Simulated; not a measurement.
# O4Nd2In2, PBE: a self-consistent calculation at fixed positions

Program: an electronic-structure code (development build), plane waves with its own PAW datasets. The cell is a known structure type with other elements put in, then strained and with its atoms displaced. It was generated, and needn't be a real material.

## Input

Lengths are in Å, energies in eV and positions fractional. Keys for the starting density, mixing and convergence are left out.

```yaml
crystal:
  lattice:
    - [1.739768, 2.973161, 0.011571]
    - [-1.866387, 3.046264, -0.015177]
    - [0.100458, -0.007818, 13.015636]
  atoms:
    - { symbol: O, position: [0.338347, 0.314784, 0.080245] }
    - { symbol: O, position: [0.684088, 0.648881, 0.588263] }
    - { symbol: O, position: [0.300907, 0.369492, 0.418137] }
    - { symbol: O, position: [0.666927, 0.652746, 0.918279] }
    - { symbol: Nd, position: [0.315961, 0.327659, 0.255348] }
    - { symbol: Nd, position: [0.639214, 0.697554, 0.750068] }
    - { symbol: In, position: [0.988224, 0.007026, 0.004968] }
    - { symbol: In, position: [0.977062, 0.017937, 0.494474] }
kpoints:
  mp_grid: { grid: [6, 6, 2], shift: [0.0, 0.5, 0.5] }
magnetization:
  spin_polarized: false
scf:
  occupations: { method: fermi_dirac }
  lower_state_search: "off"
hamiltonian:
  pseudopotentials: { kind: paw }
  xc: pbe
basis:
  ecutwfc: 420
```

## Result

- Free energy: -28126.4451 eV per cell, -3515.8056 eV per atom (its zero depends on the PAW datasets)
- Energy extrapolated to zero smearing: -28125.9215 eV per cell
- Valence electrons: 78
- k-points at the start of the run: 36
- Spin: not polarised

Electrons near each atom are the smooth valence density's integral over a sphere (radii in Å: O 0.95, Nd 1.40, In 1.40). The spheres may overlap, only waves up to 11 Å⁻¹ are summed, and the values aren't ionic charges.

| Atom | Electrons |
|---|---|
| O 1 | 5.64 |
| O 2 | 5.63 |
| O 3 | 5.67 |
| O 4 | 5.62 |
| Nd 5 | 11.76 |
| Nd 6 | 11.79 |
| In 7 | 11.37 |
| In 8 | 11.34 |

Long-wave Fourier components of the smooth valence density, as its integral over the cell times exp(-iG·r), in electrons:

| h k l | d, Å | Re | Im |
|---|---|---|---|
| 0 0 1 | 13.014 | -0.28 | -0.56 |
| 0 0 2 | 6.507 | 10.7 | 0.70 |
| 0 0 3 | 4.338 | 1.79 | -1.92 |
| 0 0 4 | 3.254 | 21.2 | -0.58 |
| 0 1 0 | 3.149 | -0.35 | -0.90 |
| 0 1 -1 | 3.070 | 21.1 | -0.05 |
| 0 1 1 | 3.051 | -18.4 | 0.23 |
| 1 0 0 | 3.037 | 0.26 | 0.58 |
| 1 1 0 | 3.008 | -1.30 | -0.33 |
| 1 0 1 | 2.965 | -19.9 | -2.30 |
| 1 0 -1 | 2.949 | 17.5 | 2.17 |
| 1 1 -1 | 2.931 | -18.1 | -0.93 |
| 1 1 1 | 2.930 | 18.1 | -0.28 |
| 0 1 -2 | 2.850 | 14.4 | -0.83 |

This state isn't known to be the ground state.
